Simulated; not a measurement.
# SrO4BrBi2, PBE0: a self-consistent calculation at fixed positions

Program: an electronic-structure code (development build), plane waves with its own PAW datasets. The cell is a known structure type with other elements put in, then strained and with its atoms displaced. It was generated, and needn't be a real material.

## Input

Lengths are in Å, energies in eV and positions fractional. Keys for the starting density, mixing and convergence are left out.

```yaml
crystal:
  lattice:
    - [3.828127, -0.015617, 0.004659]
    - [-0.015617, 3.936875, -0.018719]
    - [0.010995, -0.044178, 9.25067]
  atoms:
    - { symbol: Sr, position: [0.93537, 0.028521, 0.972086] }
    - { symbol: O, position: [0.508568, 0.084943, 0.857425] }
    - { symbol: O, position: [0.077, 0.541133, 0.87182] }
    - { symbol: O, position: [0.501904, 0.003142, 0.156856] }
    - { symbol: O, position: [0.002785, 0.476666, 0.160279] }
    - { symbol: Br, position: [0.021734, 0.983898, 0.513801] }
    - { symbol: Bi, position: [0.562764, 0.510567, 0.734929] }
    - { symbol: Bi, position: [0.475809, 0.498344, 0.286602] }
kpoints:
  mp_grid: { grid: [3, 3, 1], shift: [0, 0, 0] }
magnetization:
  spin_polarized: false
scf:
  occupations: { method: fermi_dirac }
hamiltonian:
  pseudopotentials: { kind: paw }
  xc: pbe0
basis:
  ecutwfc: 420
```

## Result

The hybrid ran on the mesh above. Its free energy and density were then corrected to a 5×5×2 mesh, by adding the change that a PBE run showed between the two meshes.

- Free energy: -33392.7338 eV per cell, -4174.0917 eV per atom (its zero depends on the PAW datasets)
- Valence electrons: 71
- k-points at the start of the run: 5
- Spin: not polarised

Electrons near each atom are the smooth valence density's integral over a sphere (radii in Å: Sr 1.40, O 0.95, Br 1.40, Bi 1.40). The spheres may overlap, only waves up to 11 Å⁻¹ are summed, and the values aren't ionic charges.

| Atom | Electrons |
|---|---|
| Sr 1 | 8.67 |
| O 2 | 5.82 |
| O 3 | 5.71 |
| O 4 | 5.55 |
| O 5 | 5.57 |
| Br 6 | 6.10 |
| Bi 7 | 12.75 |
| Bi 8 | 12.64 |

Long-wave Fourier components of the smooth valence density, as its integral over the cell times exp(-iG·r), in electrons:

| h k l | d, Å | Re | Im |
|---|---|---|---|
| 0 0 1 | 9.250 | 12.3 | 1.43 |
| 0 0 2 | 4.625 | -14.9 | 5.25 |
| 0 1 0 | 3.937 | -9.74 | -2.27 |
| 1 0 0 | 3.828 | -9.32 | 1.92 |
| 0 1 -1 | 3.635 | 4.59 | -3.68 |
| 0 1 1 | 3.610 | 4.16 | -1.61 |
| 1 0 1 | 3.540 | 0.59 | 2.02 |
| 1 0 -1 | 3.534 | 7.99 | 0.33 |
| 0 0 3 | 3.083 | -7.84 | 5.41 |
| 0 1 -2 | 3.012 | 20.5 | 1.37 |
| 0 1 2 | 2.984 | 22.2 | -1.78 |
| 1 0 2 | 2.952 | 23.4 | -1.89 |
| 1 0 -2 | 2.946 | 18.9 | 0.85 |
| 1 -1 0 | 2.756 | 3.29 | 0.10 |

This state isn't known to be the ground state.
